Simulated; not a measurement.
# Cu4Te6Hf2, r2SCAN: a self-consistent calculation at fixed positions

Program: an electronic-structure code (development build), plane waves with its own PAW datasets. The cell is strained, with displaced atoms. It was generated, and needn't be a real material.

## Input

Lengths are in Å, energies in eV and positions fractional. Keys for the starting density, mixing and convergence are left out.

```yaml
crystal:
  lattice:
    - [-0.000313, 4.101987, 0.000169]
    - [10.213674, -2.051774, -0.000722]
    - [0.910512, -0.000368, -7.244071]
  atoms:
    - { symbol: Cu, position: [0.955557, 0.90831, 0.158339] }
    - { symbol: Cu, position: [0.068682, 0.102806, 0.85839] }
    - { symbol: Te, position: [0.403654, 0.833029, 0.36297] }
    - { symbol: Te, position: [0.596927, 0.161638, 0.625876] }
    - { symbol: Te, position: [0.215316, 0.496744, 0.792266] }
    - { symbol: Te, position: [0.759254, 0.501172, 0.213613] }
    - { symbol: Cu, position: [0.279784, 0.572686, 0.428141] }
    - { symbol: Cu, position: [0.703031, 0.426525, 0.56987] }
    - { symbol: Te, position: [0.909437, 0.832286, 0.818751] }
    - { symbol: Te, position: [0.069769, 0.162011, 0.190252] }
    - { symbol: Hf, position: [0.335546, 0.700663, 0.061384] }
    - { symbol: Hf, position: [0.64305, 0.295997, 0.949674] }
kpoints:
  mp_grid: { grid: [5, 2, 3], shift: [0.5, 0.0, 0.5] }
magnetization:
  spin_polarized: false
scf:
  occupations: { method: fermi_dirac, width: 0.0142 }
  lower_state_search: "off"
hamiltonian:
  pseudopotentials: { kind: paw }
  xc: r2scan
basis:
  ecutwfc: 500
```

## Result

- Free energy: -99966.3709 eV per cell, -8330.5309 eV per atom (its zero depends on the PAW datasets)
- Energy extrapolated to zero smearing: -99966.3709 eV per cell
- Valence electrons: 224
- k-points at the start of the run: 16
- Spin: not polarised

Electrons near each atom are the smooth valence density's integral over a sphere (radii in Å: Cu 1.40, Te 1.40, Hf 1.40). The spheres may overlap, only waves up to 11 Å⁻¹ are summed, and the values aren't ionic charges.

| Atom | Electrons |
|---|---|
| Cu 1 | 18.59 |
| Cu 2 | 18.53 |
| Te 3 | 14.26 |
| Te 4 | 14.16 |
| Te 5 | 14.23 |
| Te 6 | 14.26 |
| Cu 7 | 18.54 |
| Cu 8 | 18.51 |
| Te 9 | 14.17 |
| Te 10 | 14.23 |
| Hf 11 | 23.86 |
| Hf 12 | 23.79 |

Long-wave Fourier components of the smooth valence density, as the integral over the cell of the density times exp(-iG·r), in electrons:

| h k l | d, Å | Re | Im |
|---|---|---|---|
| 0 1 0 | 10.134 | -16.8 | -0.94 |
| 0 0 1 | 7.244 | 32.2 | -3.97 |
| 0 1 1 | 6.275 | 56.3 | -2.00 |
| 0 1 -1 | 5.573 | -11.8 | 0.24 |
| 0 2 0 | 5.067 | -2.90 | -1.98 |
| 0 2 1 | 4.419 | -34.0 | -2.29 |
| 1 -1 0 | 4.021 | -4.72 | -1.95 |
| 1 0 0 | 4.020 | 4.01 | -2.69 |
| 0 2 -1 | 3.928 | -35.1 | 0.12 |
| 0 0 2 | 3.622 | 3.48 | 0.65 |
| 0 1 2 | 3.554 | -25.3 | -4.05 |
| 1 -1 -1 | 3.553 | 8.58 | -1.75 |
| 1 0 1 | 3.553 | 10.3 | -3.41 |
| 1 -2 0 | 3.506 | 74.9 | 2.71 |

This state isn't known to be the ground state.
